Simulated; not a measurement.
# Pd5I2Al, PBE with spin-orbit coupling: a self-consistent calculation at fixed positions

Program: an electronic-structure code (development build), plane waves with its own PAW datasets. The cell is strained, with displaced atoms. It was generated, and needn't be a real material.

## Input

Lengths are in Å, energies in eV and positions fractional. Keys for the starting density, mixing and convergence are left out.

```yaml
crystal:
  lattice:
    - [0.095255, 4.299114, 0.038285]
    - [4.044496, 0.095255, 0.022377]
    - [2.015869, 2.104783, -9.731739]
  atoms:
    - { symbol: Pd, position: [0.014439, 0.985764, 0.99812] }
    - { symbol: I, position: [0.196711, 0.185989, 0.637911] }
    - { symbol: I, position: [0.819295, 0.828598, 0.388947] }
    - { symbol: Pd, position: [0.627935, 0.061646, 0.81801] }
    - { symbol: Pd, position: [0.098699, 0.643464, 0.80158] }
    - { symbol: Pd, position: [0.4359, 0.993525, 0.182124] }
    - { symbol: Pd, position: [0.861541, 0.447619, 0.174895] }
    - { symbol: Al, position: [0.476841, 0.491926, 0.968832] }
kpoints:
  mp_grid: { grid: [4, 5, 2], shift: [0.0, 0.5, 0.0] }
magnetization:
  noncollinear: true
  spin_orbit: true
scf:
  occupations: { method: methfessel_paxton, width: 0.0629 }
hamiltonian:
  pseudopotentials: { kind: paw_fr }
  xc: pbe
basis:
  ecutwfc: 420
```

## Result

- Free energy: -50445.9399 eV per cell, -6305.7425 eV per atom (its zero depends on the PAW datasets)
- Energy extrapolated to zero smearing: -50445.9397 eV per cell
- Valence electrons: 127
- k-points at the start of the run: 22
- Spin: spinor wavefunctions, with every site's spin moment under 0.01 μB

Electrons near each atom are the smooth valence density's integral over a sphere (radii in Å: Pd 1.40, I 1.40, Al 1.40). The spheres may overlap, only waves up to 11 Å⁻¹ are summed, and the values aren't ionic charges.

| Atom | Electrons |
|---|---|
| Pd 1 | 17.35 |
| I 2 | 15.18 |
| I 3 | 15.03 |
| Pd 4 | 17.42 |
| Pd 5 | 17.51 |
| Pd 6 | 17.20 |
| Pd 7 | 17.24 |
| Al 8 | 2.13 |

Long-wave Fourier components of the smooth valence density, as its integral over the cell times exp(-iG·r), in electrons:

| h k l | d, Å | Re | Im |
|---|---|---|---|
| 0 0 1 | 9.761 | 24.6 | 3.55 |
| 0 0 2 | 4.880 | -24.0 | -2.10 |
| 1 0 0 | 4.211 | 20.2 | 5.38 |
| 1 0 1 | 4.179 | 24.1 | 7.08 |
| 0 1 0 | 3.966 | 28.3 | 2.43 |
| 0 1 1 | 3.949 | 14.0 | 2.16 |
| 1 0 -1 | 3.615 | -13.5 | -3.42 |
| 1 0 2 | 3.555 | -6.17 | 2.51 |
| 0 1 -1 | 3.449 | 1.50 | -2.61 |
| 0 1 2 | 3.417 | -15.7 | 6.96 |
| 0 0 3 | 3.253 | -18.7 | -8.08 |
| 1 1 1 | 3.013 | -11.5 | 6.83 |
| 1 0 -2 | 2.915 | 27.9 | -2.87 |
| 1 1 0 | 2.895 | -20.5 | 7.77 |

This state isn't known to be the ground state.
